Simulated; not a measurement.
# NiTi2B2, a composed functional: a self-consistent calculation at fixed positions

Program: an electronic-structure code (development build), plane waves with its own PAW datasets. The cell is a known structure type with other elements put in, then strained and with its atoms displaced. It was generated, and needn't be a real material.

## Input

Lengths are in Å, energies in eV and positions fractional. Keys for the starting density, mixing and convergence are left out.

```yaml
crystal:
  lattice:
    - [-0.032272, -0.034148, 3.167987]
    - [3.423978, -2.235872, 1.572549]
    - [3.464965, 2.249415, -1.644298]
  atoms:
    - { symbol: Ni, position: [0.97611, 0.046603, 0.950489] }
    - { symbol: Ti, position: [0.504054, 0.679587, 0.686217] }
    - { symbol: Ti, position: [0.47838, 0.272099, 0.320175] }
    - { symbol: B, position: [0.752889, 0.681447, 0.269762] }
    - { symbol: B, position: [0.219428, 0.299272, 0.734699] }
kpoints:
  mp_grid: { grid: [7, 5, 5], shift: [0.0, 0.0, 0.0] }
magnetization:
  spin_polarized: false
scf:
  occupations: { method: fermi_dirac }
  lower_state_search: "off"
hamiltonian:
  pseudopotentials: { kind: paw }
  xc: { exchange: r2scan, correlation: pbesol }
basis:
  ecutwfc: 500
```

## Result

- Free energy: -11181.7782 eV per cell, -2236.3556 eV per atom (its zero depends on the PAW datasets)
- Energy extrapolated to zero smearing: -11181.7184 eV per cell
- Valence electrons: 48
- k-points at the start of the run: 88
- Spin: not polarised

Electrons near each atom are the smooth valence density's integral over a sphere (radii in Å: Ni 1.38, Ti 1.40, B 1.15). The spheres may overlap, only waves up to 11 Å⁻¹ are summed, and the values aren't ionic charges.

| Atom | Electrons |
|---|---|
| Ni 1 | 18.84 |
| Ti 2 | 11.53 |
| Ti 3 | 11.49 |
| B 4 | 3.16 |
| B 5 | 3.52 |

Long-wave Fourier components of the smooth valence density, as its integral over the cell times exp(-iG·r), in electrons:

| h k l | d, Å | Re | Im |
|---|---|---|---|
| 0 0 1 | 3.744 | 6.82 | 4.74 |
| 0 1 0 | 3.732 | 8.00 | -5.14 |
| 0 1 1 | 3.444 | 5.61 | -1.22 |
| 1 0 -1 | 2.900 | 17.4 | -1.94 |
| 1 1 0 | 2.855 | 13.5 | -1.68 |
| 1 1 -1 | 2.607 | -0.09 | -8.31 |
| 1 0 0 | 2.554 | -0.01 | 1.19 |
| 0 1 -1 | 2.225 | 18.6 | -4.75 |
| 1 0 -2 | 2.098 | 15.9 | -4.31 |
| 1 -1 -1 | 2.066 | 18.1 | 0.87 |
| 1 2 0 | 2.060 | 18.5 | -1.33 |
| 0 1 2 | 2.043 | 19.1 | 4.48 |
| 1 1 1 | 2.038 | 18.0 | 3.19 |
| 0 2 1 | 2.037 | 17.5 | -0.68 |

This state isn't known to be the ground state.
